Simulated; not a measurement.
# F12Hf2Fe2, a composed functional +U: a self-consistent calculation at fixed positions

Program: an electronic-structure code (development build), plane waves with its own PAW datasets. The cell is a known structure type with other elements put in, at an estimated volume. It was generated, and needn't be a real material.

## Input

Lengths are in Å, energies in eV and positions fractional. Keys for the starting density, mixing and convergence are left out.

```yaml
crystal:
  lattice:
    - [4.865036, 0.0, 0.0]
    - [0.0, 4.865036, 0.0]
    - [0.0, 0.0, 9.355373]
  atoms:
    - { symbol: F, position: [0.733, 0.733, 0.0] }
    - { symbol: F, position: [0.267, 0.733, 0.5] }
    - { symbol: F, position: [0.267, 0.267, 0.0] }
    - { symbol: F, position: [0.733, 0.267, 0.5] }
    - { symbol: F, position: [0.812, 0.188, 0.135] }
    - { symbol: F, position: [0.812, 0.812, 0.635] }
    - { symbol: F, position: [0.188, 0.812, 0.135] }
    - { symbol: F, position: [0.188, 0.188, 0.635] }
    - { symbol: F, position: [0.812, 0.812, 0.365] }
    - { symbol: F, position: [0.812, 0.188, 0.865] }
    - { symbol: F, position: [0.188, 0.188, 0.365] }
    - { symbol: F, position: [0.188, 0.812, 0.865] }
    - { symbol: Hf, position: [0.0, 0.0, 0.0] }
    - { symbol: Hf, position: [0.0, 0.0, 0.5] }
    - { symbol: Fe, position: [0.5, 0.5, 0.25] }
    - { symbol: Fe, position: [0.5, 0.5, 0.75] }
kpoints:
  mp_grid: { grid: [4, 4, 2], shift: [0.0, 0.0, 0.0] }
magnetization:
  spin_polarized: false
scf:
  occupations: { method: fermi_dirac }
  lower_state_search: "off"
hamiltonian:
  pseudopotentials: { kind: paw }
  xc: { exchange: { rpbe: 0.33, slater: 0.67 }, correlation: lda }
  hubbard:
    projectors: all-electron-ortho-atomic
    sites: [{ species: Fe, l: d, u_eff: 2.43 }]
basis:
  ecutwfc: 420
```

## Result

- Free energy: -49702.7509 eV per cell, -3106.4219 eV per atom (its zero depends on the PAW datasets)
- Energy extrapolated to zero smearing: -49702.4508 eV per cell
- Valence electrons: 168
- k-points at the start of the run: 12
- Spin: not polarised

Electrons near each atom are the smooth valence density's integral over a sphere (radii in Å: F 0.96, Hf 1.40, Fe 1.40). The spheres may overlap, only waves up to 11 Å⁻¹ are summed, and the values aren't ionic charges.

| Atom | Electrons |
|---|---|
| F 1 | 6.80 |
| F 2 | 6.80 |
| F 3 | 6.80 |
| F 4 | 6.80 |
| F 5 | 6.82 |
| F 6 | 6.82 |
| F 7 | 6.82 |
| F 8 | 6.82 |
| F 9 | 6.82 |
| F 10 | 6.82 |
| F 11 | 6.82 |
| F 12 | 6.82 |
| Hf 13 | 26.58 |
| Hf 14 | 26.58 |
| Fe 15 | 14.42 |
| Fe 16 | 14.42 |

Eigenvalues of the Hubbard occupation matrices (for one spin):

- Fe 15 3d: 0.14 0.52 0.52 1.00 1.00
- Fe 16 3d: 0.14 0.52 0.52 1.00 1.00

Long-wave Fourier components of the smooth valence density, as its integral over the cell times exp(-iG·r), in electrons:

| h k l | d, Å | Re | Im |
|---|---|---|---|
| 0 1 0 | 4.865 | 33.1 | 0.00 |
| 1 0 0 | 4.865 | 33.1 | 0.00 |
| 0 0 2 | 4.678 | 35.5 | 0.00 |
| 1 1 0 | 3.440 | 68.5 | 0.00 |
| 1 -1 0 | 3.440 | 68.5 | 0.00 |
| 0 1 2 | 3.372 | 56.1 | 0.00 |
| 0 1 -2 | 3.372 | 56.1 | 0.00 |
| 1 0 2 | 3.372 | 56.1 | 0.00 |
| 1 0 -2 | 3.372 | 56.1 | 0.00 |
| 1 1 1 | 3.229 | 3.26 | 0.00 |
| 1 1 -1 | 3.229 | 3.26 | 0.00 |
| 1 -1 1 | 3.229 | -3.26 | 0.00 |
| 1 -1 -1 | 3.229 | -3.26 | 0.00 |
| 1 1 2 | 2.771 | 11.0 | 0.00 |

A later search on this cell and these settings reached a state 103 meV per atom lower, so the state above isn't the ground state.
